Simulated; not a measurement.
# SiPd3Tb, r2SCAN: a self-consistent calculation at fixed positions

Program: an electronic-structure code (development build), plane waves with its own PAW datasets. The cell is a known structure type with other elements put in, then strained and with its atoms displaced. It was generated, and needn't be a real material.

## Input

Lengths are in Å, energies in eV and positions fractional. Keys for the starting density, mixing and convergence are left out.

```yaml
crystal:
  lattice:
    - [4.225434, 0.011455, -0.028872]
    - [0.011455, 4.318634, -0.036027]
    - [-0.028872, -0.036027, 4.303794]
  atoms:
    - { symbol: Si, position: [0.536329, 0.468128, 0.486942] }
    - { symbol: Pd, position: [0.004145, 0.487152, 0.546805] }
    - { symbol: Pd, position: [0.500914, 0.985018, 0.459386] }
    - { symbol: Pd, position: [0.506593, 0.568486, 0.026129] }
    - { symbol: Tb, position: [0.070118, 0.994087, 0.986613] }
kpoints:
  mp_grid: { grid: [4, 4, 4], shift: [0.0, 0.5, 0.0] }
magnetization:
  spin_polarized: false
scf:
  occupations: { method: fermi_dirac }
  lower_state_search: standard
hamiltonian:
  pseudopotentials: { kind: paw }
  xc: r2scan
basis:
  ecutwfc: 500
```

## Result

- Free energy: -31548.2335 eV per cell, -6309.6467 eV per atom (its zero depends on the PAW datasets)
- Energy extrapolated to zero smearing: -31548.1446 eV per cell
- Valence electrons: 77
- k-points at the start of the run: 32
- Spin: not polarised

Electrons near each atom are the smooth valence density's integral over a sphere (radii in Å: Si 1.40, Pd 1.40, Tb 1.40). The spheres may overlap, only waves up to 11 Å⁻¹ are summed, and the values aren't ionic charges.

| Atom | Electrons |
|---|---|
| Si 1 | 5.85 |
| Pd 2 | 17.87 |
| Pd 3 | 17.89 |
| Pd 4 | 17.90 |
| Tb 5 | 16.93 |

Long-wave Fourier components of the smooth valence density, as its integral over the cell times exp(-iG·r), in electrons:

| h k l | d, Å | Re | Im |
|---|---|---|---|
| 0 1 0 | 4.318 | -0.86 | 6.32 |
| 0 0 1 | 4.303 | -1.35 | -0.81 |
| 1 0 0 | 4.225 | -3.46 | -5.32 |
| 0 1 -1 | 3.074 | 0.77 | 9.03 |
| 1 0 -1 | 3.035 | -0.49 | -13.9 |
| 1 1 0 | 3.028 | -1.14 | -11.7 |
| 0 1 1 | 3.023 | 3.36 | 1.87 |
| 1 -1 0 | 3.012 | -1.18 | 0.99 |
| 1 0 1 | 2.995 | 0.70 | 4.75 |
| 1 1 -1 | 2.502 | 36.6 | -5.78 |
| 1 -1 1 | 2.470 | 36.6 | -3.67 |
| 1 -1 -1 | 2.465 | 34.7 | -1.32 |
| 1 1 1 | 2.452 | 34.9 | -7.85 |
| 0 2 0 | 2.159 | 30.2 | -2.69 |

This state isn't known to be the ground state.
